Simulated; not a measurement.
# Mg4Ge2O8, a composed functional: a self-consistent calculation at fixed positions

Program: an electronic-structure code (development build), plane waves with its own PAW datasets. The cell is strained, with displaced atoms. It was generated, and needn't be a real material.

## Input

Lengths are in Å, energies in eV and positions fractional. Keys for the starting density, mixing and convergence are left out.

```yaml
crystal:
  lattice:
    - [0.116015, 4.162214, 4.204714]
    - [4.160094, 0.042978, 4.277751]
    - [4.021146, 4.096303, 0.181926]
  atoms:
    - { symbol: Mg, position: [0.001366, 0.985122, 0.984783] }
    - { symbol: Mg, position: [0.496686, 0.053807, 0.983901] }
    - { symbol: Mg, position: [0.994763, 0.033662, 0.49322] }
    - { symbol: Mg, position: [0.032837, 0.483231, 0.980958] }
    - { symbol: Ge, position: [0.624066, 0.628523, 0.621844] }
    - { symbol: Ge, position: [0.363129, 0.39663, 0.388193] }
    - { symbol: O, position: [0.763592, 0.751735, 0.242174] }
    - { symbol: O, position: [0.257397, 0.748569, 0.22921] }
    - { symbol: O, position: [0.746983, 0.739135, 0.731632] }
    - { symbol: O, position: [0.747501, 0.259454, 0.256409] }
    - { symbol: O, position: [0.724095, 0.233656, 0.744074] }
    - { symbol: O, position: [0.23201, 0.237493, 0.76139] }
    - { symbol: O, position: [0.221618, 0.736583, 0.76471] }
    - { symbol: O, position: [0.238293, 0.2513, 0.267097] }
kpoints:
  mp_grid: { grid: [4, 4, 4], shift: [0.0, 0.5, 0.5] }
magnetization:
  spin_polarized: false
scf:
  occupations: { method: fermi_dirac }
  lower_state_search: "off"
hamiltonian:
  pseudopotentials: { kind: paw }
  xc: { exchange: { rpbe: 0.22, b88: 0.78 }, correlation: pbe }
basis:
  ecutwfc: 420
```

## Result

- Free energy: -20872.1703 eV per cell, -1490.8693 eV per atom (its zero depends on the PAW datasets)
- Energy extrapolated to zero smearing: -20872.1703 eV per cell
- Valence electrons: 116
- k-points at the start of the run: 32
- Spin: not polarised

Electrons near each atom are the smooth valence density's integral over a sphere (radii in Å: Mg 1.40, Ge 1.40, O 0.95). The spheres may overlap, only waves up to 11 Å⁻¹ are summed, and the values aren't ionic charges.

| Atom | Electrons |
|---|---|
| Mg 1 | 10.08 |
| Mg 2 | 10.52 |
| Mg 3 | 10.28 |
| Mg 4 | 10.25 |
| Ge 5 | 14.61 |
| Ge 6 | 14.77 |
| O 7 | 5.85 |
| O 8 | 5.84 |
| O 9 | 5.83 |
| O 10 | 5.80 |
| O 11 | 5.91 |
| O 12 | 5.90 |
| O 13 | 5.85 |
| O 14 | 5.83 |

Long-wave Fourier components of the smooth valence density, as the integral over the cell of the density times exp(-iG·r), in electrons:

| h k l | d, Å | Re | Im |
|---|---|---|---|
| 1 1 1 | 4.859 | -1.85 | 3.09 |
| 0 1 0 | 4.794 | -1.26 | -3.24 |
| 1 0 0 | 4.678 | 1.99 | -2.19 |
| 0 0 1 | 4.580 | -0.21 | 2.72 |
| 1 1 0 | 4.143 | 0.56 | 3.60 |
| 1 0 1 | 4.107 | 0.54 | -3.25 |
| 0 1 1 | 4.027 | 2.27 | 0.86 |
| 1 2 1 | 2.982 | -17.4 | 14.0 |
| 2 1 1 | 2.956 | -18.4 | 2.20 |
| 1 -1 0 | 2.885 | 18.7 | 2.07 |
| 0 1 -1 | 2.878 | 17.8 | -1.26 |
| 1 1 2 | 2.865 | -18.2 | 1.68 |
| 1 0 -1 | 2.801 | 17.7 | -2.52 |
| 2 2 1 | 2.552 | 18.6 | -2.80 |

This state isn't known to be the ground state.
